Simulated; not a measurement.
# O10V4Li2, a composed functional: a self-consistent calculation at fixed positions

Program: an electronic-structure code (development build), plane waves with its own PAW datasets. The cell is strained, with displaced atoms. It was generated, and needn't be a real material.

## Input

Lengths are in Å, energies in eV and positions fractional. Keys for the starting density, mixing and convergence are left out.

```yaml
crystal:
  lattice:
    - [-11.14635852, 0.06025817, 0.06423794]
    - [0.01625597, -4.83931295, 1.79962097]
    - [-0.03683648, 4.83022037, 1.77461524]
  atoms:
    - { symbol: O, position: [0.87248293, 0.95498349, 0.04746191] }
    - { symbol: O, position: [0.12408019, 0.0476397, 0.95521438] }
    - { symbol: O, position: [0.37319088, 0.04160849, 0.94975851] }
    - { symbol: O, position: [0.62728208, 0.95282584, 0.04701046] }
    - { symbol: V, position: [0.59886133, 0.79337726, 0.20675808] }
    - { symbol: V, position: [0.40022781, 0.20039635, 0.7926907] }
    - { symbol: V, position: [0.10028439, 0.20609008, 0.79519836] }
    - { symbol: V, position: [0.90137168, 0.79282765, 0.20883628] }
    - { symbol: O, position: [0.92678028, 0.23403791, 0.76011592] }
    - { symbol: O, position: [0.072235, 0.75901573, 0.23585986] }
    - { symbol: O, position: [0.42556039, 0.75475596, 0.23122646] }
    - { symbol: O, position: [0.57395098, 0.23896063, 0.7620008] }
    - { symbol: Li, position: [0.24797249, 0.89211723, 0.10698622] }
    - { symbol: Li, position: [0.75140176, 0.10992976, 0.89179217] }
    - { symbol: O, position: [0.75106499, 0.70754603, 0.28188462] }
    - { symbol: O, position: [0.25103208, 0.28771535, 0.71775427] }
kpoints:
  mp_grid: { grid: [2, 5, 5], shift: [0.5, 0.5, 0.5] }
magnetization:
  spin_polarized: false
scf:
  occupations: { method: cold, width: 0.0415 }
  lower_state_search: "off"
hamiltonian:
  pseudopotentials: { kind: paw }
  xc: { exchange: slater, correlation: lyp }
basis:
  ecutwfc: 420
```

## Result

- Free energy: -17240.4864 eV per cell, -1077.5304 eV per atom (its zero depends on the PAW datasets)
- Energy extrapolated to zero smearing: -17240.4865 eV per cell
- Valence electrons: 118
- k-points at the start of the run: 25
- Spin: not polarised

Electrons near each atom are the smooth valence density's integral over a sphere (radii in Å: O 0.95, V 1.40, Li 1.40). The spheres may overlap, only waves up to 11 Å⁻¹ are summed, and the values aren't ionic charges.

| Atom | Electrons |
|---|---|
| O 1 | 5.67 |
| O 2 | 5.72 |
| O 3 | 5.75 |
| O 4 | 5.71 |
| V 5 | 14.41 |
| V 6 | 14.52 |
| V 7 | 14.47 |
| V 8 | 14.38 |
| O 9 | 5.75 |
| O 10 | 5.75 |
| O 11 | 5.74 |
| O 12 | 5.75 |
| Li 13 | 3.26 |
| Li 14 | 3.31 |
| O 15 | 5.70 |
| O 16 | 5.71 |

Long-wave Fourier components of the smooth valence density, as its integral over the cell times exp(-iG·r), in electrons:

| h k l | d, Å | Re | Im |
|---|---|---|---|
| 1 0 0 | 11.145 | 0.16 | -0.03 |
| 2 0 0 | 5.573 | 10.8 | 0.17 |
| 0 1 -1 | 4.835 | -47.7 | -0.75 |
| 1 -1 1 | 4.453 | 10.3 | 0.15 |
| 1 1 -1 | 4.418 | -10.4 | -0.19 |
| 3 0 0 | 3.715 | 0.25 | -0.13 |
| 2 -1 1 | 3.672 | -14.3 | -0.01 |
| 2 1 -1 | 3.632 | -13.4 | -0.13 |
| 0 1 0 | 3.358 | 29.9 | 0.16 |
| 0 0 1 | 3.347 | 30.3 | 0.02 |
| 1 1 0 | 3.222 | -21.2 | -0.31 |
| 1 0 1 | 3.218 | 21.6 | -0.47 |
| 1 -1 0 | 3.209 | 21.2 | -0.04 |
| 1 0 -1 | 3.192 | -21.6 | 0.06 |

This state isn't known to be the ground state.
